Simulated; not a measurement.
# Mo2Se8Au4, PBE: a self-consistent calculation at fixed positions

Program: an electronic-structure code (development build), plane waves with its own PAW datasets. The cell is a known structure type with other elements put in, at an estimated volume. It was generated, and needn't be a real material.

## Input

Lengths are in Å, energies in eV and positions fractional. Keys for the starting density, mixing and convergence are left out.

```yaml
crystal:
  lattice:
    - [0.0, 5.575704, 5.575704]
    - [5.575704, 0.0, 5.575704]
    - [5.575704, 5.575704, 0.0]
  atoms:
    - { symbol: Mo, position: [0.0, 0.0, 0.0] }
    - { symbol: Mo, position: [0.25, 0.25, 0.25] }
    - { symbol: Se, position: [0.375, 0.375, 0.375] }
    - { symbol: Se, position: [0.375, 0.875, 0.875] }
    - { symbol: Se, position: [0.375, 0.375, 0.875] }
    - { symbol: Se, position: [0.875, 0.375, 0.875] }
    - { symbol: Se, position: [0.875, 0.375, 0.375] }
    - { symbol: Se, position: [0.875, 0.875, 0.875] }
    - { symbol: Se, position: [0.375, 0.875, 0.375] }
    - { symbol: Se, position: [0.875, 0.875, 0.375] }
    - { symbol: Au, position: [0.125, 0.625, 0.625] }
    - { symbol: Au, position: [0.625, 0.625, 0.125] }
    - { symbol: Au, position: [0.625, 0.125, 0.625] }
    - { symbol: Au, position: [0.625, 0.625, 0.625] }
kpoints:
  mp_grid: { grid: [3, 3, 3], shift: [0.0, 0.0, 0.0] }
magnetization:
  spin_polarized: false
scf:
  occupations: { method: methfessel_paxton, width: 0.2724 }
  lower_state_search: "off"
hamiltonian:
  pseudopotentials: { kind: paw }
  xc: pbe
basis:
  ecutwfc: 420
```

## Result

- Free energy: -106261.9517 eV per cell, -7590.1394 eV per atom (its zero depends on the PAW datasets)
- Energy extrapolated to zero smearing: -106261.9586 eV per cell
- Valence electrons: 232
- k-points at the start of the run: 4
- Spin: not polarised

Electrons near each atom are the smooth valence density's integral over a sphere (radii in Å: Mo 1.40, Se 1.40, Au 1.40). The spheres may overlap, only waves up to 11 Å⁻¹ are summed, and the values aren't ionic charges.

| Atom | Electrons |
|---|---|
| Mo 1 | 12.65 |
| Mo 2 | 12.65 |
| Se 3 | 14.96 |
| Se 4 | 14.96 |
| Se 5 | 14.96 |
| Se 6 | 14.96 |
| Se 7 | 14.96 |
| Se 8 | 14.96 |
| Se 9 | 14.96 |
| Se 10 | 14.96 |
| Au 11 | 17.67 |
| Au 12 | 17.67 |
| Au 13 | 17.67 |
| Au 14 | 17.67 |

Long-wave Fourier components of the smooth valence density, as its integral over the cell times exp(-iG·r), in electrons:

| h k l | d, Å | Re | Im |
|---|---|---|---|
| 0 0 1 | 6.438 | -11.9 | 11.9 |
| 0 1 0 | 6.438 | -11.9 | 11.9 |
| 1 0 0 | 6.438 | -11.9 | 11.9 |
| 1 1 1 | 6.438 | -11.9 | -11.9 |
| 0 1 -1 | 3.943 | 19.1 | 0.00 |
| 1 0 -1 | 3.943 | 19.1 | 0.00 |
| 1 1 2 | 3.943 | 19.1 | 0.00 |
| 1 2 1 | 3.943 | 19.1 | 0.00 |
| 1 -1 0 | 3.943 | 19.1 | 0.00 |
| 2 1 1 | 3.943 | 19.1 | 0.00 |
| 0 1 2 | 3.362 | 26.7 | 26.7 |
| 0 2 1 | 3.362 | 26.7 | 26.7 |
| 1 0 2 | 3.362 | 26.7 | 26.7 |
| 1 2 2 | 3.362 | 26.7 | -26.7 |

This state isn't known to be the ground state.
